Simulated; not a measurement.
# I6Cs2Pt, PBEsol: a self-consistent calculation at fixed positions

Program: an electronic-structure code (development build), plane waves with its own PAW datasets. The cell is strained, with displaced atoms. It was generated, and needn't be a real material.

## Input

Lengths are in Å, energies in eV and positions fractional. Keys for the starting density, mixing and convergence are left out.

```yaml
crystal:
  lattice:
    - [-0.019842, 5.73087, 5.697533]
    - [5.663389, 0.016201, 5.66149]
    - [5.664324, 5.695762, 0.015267]
  atoms:
    - { symbol: I, position: [0.749515, 0.235898, 0.240292] }
    - { symbol: I, position: [0.191862, 0.779068, 0.246746] }
    - { symbol: I, position: [0.224637, 0.801978, 0.72818] }
    - { symbol: I, position: [0.776478, 0.180061, 0.82047] }
    - { symbol: I, position: [0.257732, 0.243274, 0.74224] }
    - { symbol: I, position: [0.737189, 0.797372, 0.225035] }
    - { symbol: Cs, position: [0.254234, 0.235604, 0.194744] }
    - { symbol: Cs, position: [0.747911, 0.727697, 0.789698] }
    - { symbol: Pt, position: [0.014447, 0.989606, 0.034873] }
kpoints:
  mp_grid: { grid: [3, 3, 3], shift: [0.0, 0.5, 0.5] }
magnetization:
  spin_polarized: false
scf:
  occupations: { method: fermi_dirac }
  lower_state_search: "off"
hamiltonian:
  pseudopotentials: { kind: paw }
  xc: pbesol
basis:
  ecutwfc: 420
```

## Result

- Free energy: -68154.0176 eV per cell, -7572.6686 eV per atom (its zero depends on the PAW datasets)
- Energy extrapolated to zero smearing: -68153.9798 eV per cell
- Valence electrons: 138
- k-points at the start of the run: 14
- Spin: not polarised

Electrons near each atom are the smooth valence density's integral over a sphere (radii in Å: I 1.40, Cs 1.40, Pt 1.40). The spheres may overlap, only waves up to 11 Å⁻¹ are summed, and the values aren't ionic charges.

| Atom | Electrons |
|---|---|
| I 1 | 15.12 |
| I 2 | 15.45 |
| I 3 | 15.06 |
| I 4 | 15.16 |
| I 5 | 15.06 |
| I 6 | 15.07 |
| Cs 7 | 6.68 |
| Cs 8 | 6.67 |
| Pt 9 | 17.35 |

Long-wave Fourier components of the smooth valence density, as the integral over the cell of the density times exp(-iG·r), in electrons:

| h k l | d, Å | Re | Im |
|---|---|---|---|
| 1 0 0 | 6.598 | 23.9 | -0.56 |
| 1 1 1 | 6.567 | 21.9 | -4.13 |
| 0 0 1 | 6.544 | 26.8 | -4.57 |
| 0 1 0 | 6.542 | 35.9 | 0.77 |
| 1 0 1 | 5.705 | 33.9 | 6.13 |
| 0 1 1 | 5.674 | 31.9 | -6.90 |
| 1 1 0 | 5.672 | 30.9 | 6.85 |
| 2 1 1 | 4.040 | -1.08 | -2.32 |
| 1 -1 0 | 4.030 | 1.98 | -3.96 |
| 1 0 -1 | 4.019 | -4.05 | 11.4 |
| 1 1 2 | 4.016 | -2.58 | -1.63 |
| 0 1 -1 | 4.004 | 1.28 | -2.41 |
| 1 2 1 | 4.004 | -1.62 | 8.27 |
| 2 0 1 | 3.450 | -6.31 | -4.01 |

This state isn't known to be the ground state.
